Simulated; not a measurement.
# Na2O3Co, PBE0: a self-consistent calculation at fixed positions

Program: an electronic-structure code (development build), plane waves with its own PAW datasets. The cell is a known structure type with other elements put in, then strained and with its atoms displaced. It was generated, and needn't be a real material.

## Input

Lengths are in Å, energies in eV and positions fractional. Keys for the starting density, mixing and convergence are left out.

```yaml
crystal:
  lattice:
    - [2.253155, 2.297482, 0.014167]
    - [2.208503, -2.253899, -0.052275]
    - [1.497073, -0.131302, -9.951911]
  atoms:
    - { symbol: Na, position: [0.471103, 0.410884, 0.739598] }
    - { symbol: Na, position: [0.584698, 0.601159, 0.287515] }
    - { symbol: O, position: [0.959249, 0.988884, 0.662455] }
    - { symbol: O, position: [0.979213, 0.045272, 0.345774] }
    - { symbol: Co, position: [0.002833, 0.010965, 0.494683], spin: 3.0 }
    - { symbol: O, position: [0.51141, 0.528525, 0.491828] }
kpoints:
  mp_grid: { grid: [6, 6, 2], shift: [0, 0, 0] }
magnetization:
  spin_polarized: true
scf:
  occupations: { method: fermi_dirac }
hamiltonian:
  pseudopotentials: { kind: paw }
  xc: pbe0
basis:
  ecutwfc: 420
```

## Result

- Free energy: -9796.6621 eV per cell, -1632.7770 eV per atom (its zero depends on the PAW datasets)
- Energy extrapolated to zero smearing: -9796.6611 eV per cell
- Valence electrons: 53
- k-points at the start of the run: 40
- Spin: collinear
- Total spin moment of the cell: about 3.0 μB

Electrons near each atom are the smooth valence density's integral over a sphere (radii in Å: Na 1.40, O 0.95, Co 1.39). The spheres may overlap, only waves up to 11 Å⁻¹ are summed, and the values aren't ionic charges. The spin moments are the program's own, from other spheres that don't overlap.

| Atom | Electrons | Spin moment, μB |
|---|---|---|
| Na 1 | 8.41 | 0.00 |
| Na 2 | 8.80 | 0.01 |
| O 3 | 5.75 | 0.23 |
| O 4 | 6.00 | 0.23 |
| Co 5 | 18.55 | 1.96 |
| O 6 | 5.60 | 0.01 |

Long-wave Fourier components of the smooth valence density, as its integral over the cell times exp(-iG·r), in electrons:

| h k l | d, Å | Re | Im |
|---|---|---|---|
| 0 0 1 | 9.935 | -31.5 | -0.41 |
| 0 0 2 | 4.968 | 0.81 | 4.27 |
| 0 0 3 | 3.312 | -1.90 | -4.34 |
| 1 0 0 | 3.203 | 4.61 | 4.18 |
| 1 0 1 | 3.136 | -6.93 | -2.91 |
| 0 1 0 | 3.128 | 5.84 | -0.58 |
| 0 1 1 | 3.103 | -4.99 | -0.43 |
| 1 0 -1 | 2.968 | -14.7 | -0.64 |
| 0 1 -1 | 2.877 | -16.7 | 0.22 |
| 0 1 2 | 2.820 | 13.3 | -1.02 |
| 1 0 2 | 2.815 | 14.1 | -3.48 |
| 1 0 -2 | 2.584 | 16.1 | -1.26 |
| 0 1 -2 | 2.502 | 14.5 | 1.38 |
| 0 0 4 | 2.484 | 19.1 | -0.60 |

This state isn't known to be the ground state. A hybrid can settle in a wrong state on a partly filled d or f shell, so these values are doubtful.
